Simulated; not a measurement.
# O10Ba, r2SCAN: a self-consistent calculation at fixed positions

Program: an electronic-structure code (development build), plane waves with its own PAW datasets. The system is an isolated atom, molecule or cluster in a periodic box.

## Input

Lengths are in Å, energies in eV and positions fractional. Keys for the starting density, mixing and convergence are left out.

```yaml
crystal:
  lattice:
    - [12.774371, 0.0, 0.0]
    - [0.0, 13.005667, 0.0]
    - [0.0, 0.0, 12.546051]
  atoms:
    - { symbol: O, position: [0.369396487, 0.325523986, 0.431934866] }
    - { symbol: O, position: [0.598412609, 0.398851865, 0.315384795] }
    - { symbol: O, position: [0.468640661, 0.388761598, 0.710050843] }
    - { symbol: O, position: [0.715233182, 0.466724813, 0.589837124] }
    - { symbol: O, position: [0.575183599, 0.279702458, 0.51927254] }
    - { symbol: O, position: [0.284766818, 0.538586994, 0.404808156] }
    - { symbol: O, position: [0.515376157, 0.618084956, 0.289949157] }
    - { symbol: O, position: [0.400673617, 0.620134553, 0.679536546] }
    - { symbol: Ba, position: [0.497840745, 0.50031861, 0.495164082] }
    - { symbol: O, position: [0.625239665, 0.685138054, 0.555400068] }
    - { symbol: O, position: [0.422753255, 0.720297542, 0.467115715] }
kpoints:
  mp_grid: { grid: [1, 1, 1], shift: [0.0, 0.0, 0.0] }
magnetization:
  spin_polarized: false
scf:
  occupations: { method: gaussian, width: 0.0577 }
  lower_state_search: "off"
hamiltonian:
  pseudopotentials: { kind: paw }
  xc: r2scan
basis:
  ecutwfc: 500
```

## Result

- Free energy: -11587.1385 eV per cell, -1053.3762 eV per atom (its zero depends on the PAW datasets)
- Energy extrapolated to zero smearing: -11587.0637 eV per cell
- Valence electrons: 70
- k-points at the start of the run: 1
- Spin: not polarised

Electrons near each atom are the smooth valence density's integral over a sphere (radii in Å: O 0.95, Ba 1.40). The spheres may overlap, only waves up to 11 Å⁻¹ are summed, and the values aren't ionic charges.

| Atom | Electrons |
|---|---|
| O 1 | 5.07 |
| O 2 | 5.07 |
| O 3 | 5.06 |
| O 4 | 5.07 |
| O 5 | 5.04 |
| O 6 | 5.07 |
| O 7 | 5.06 |
| O 8 | 5.06 |
| Ba 9 | 7.26 |
| O 10 | 5.06 |
| O 11 | 5.04 |

Long-wave Fourier components of the smooth valence density, as its integral over the cell times exp(-iG·r), in electrons:

| h k l | d, Å | Re | Im |
|---|---|---|---|
| 0 1 0 | 13.006 | -45.7 | 1.10 |
| 1 0 0 | 12.774 | -51.5 | -0.94 |
| 0 0 1 | 12.546 | -49.1 | -1.46 |
| 1 1 0 | 9.114 | 35.4 | -0.30 |
| 1 -1 0 | 9.114 | 28.5 | 1.54 |
| 0 1 1 | 9.030 | 30.2 | 0.35 |
| 0 1 -1 | 9.030 | 30.3 | -1.85 |
| 1 0 1 | 8.951 | 32.2 | 1.41 |
| 1 0 -1 | 8.951 | 37.1 | -0.84 |
| 1 1 1 | 7.373 | -20.9 | -0.70 |
| 1 1 -1 | 7.373 | -22.1 | 1.28 |
| 1 -1 1 | 7.373 | -15.3 | -1.54 |
| 1 -1 -1 | 7.373 | -20.6 | -0.21 |
| 0 2 0 | 6.503 | 3.37 | -0.17 |

This state isn't known to be the ground state.
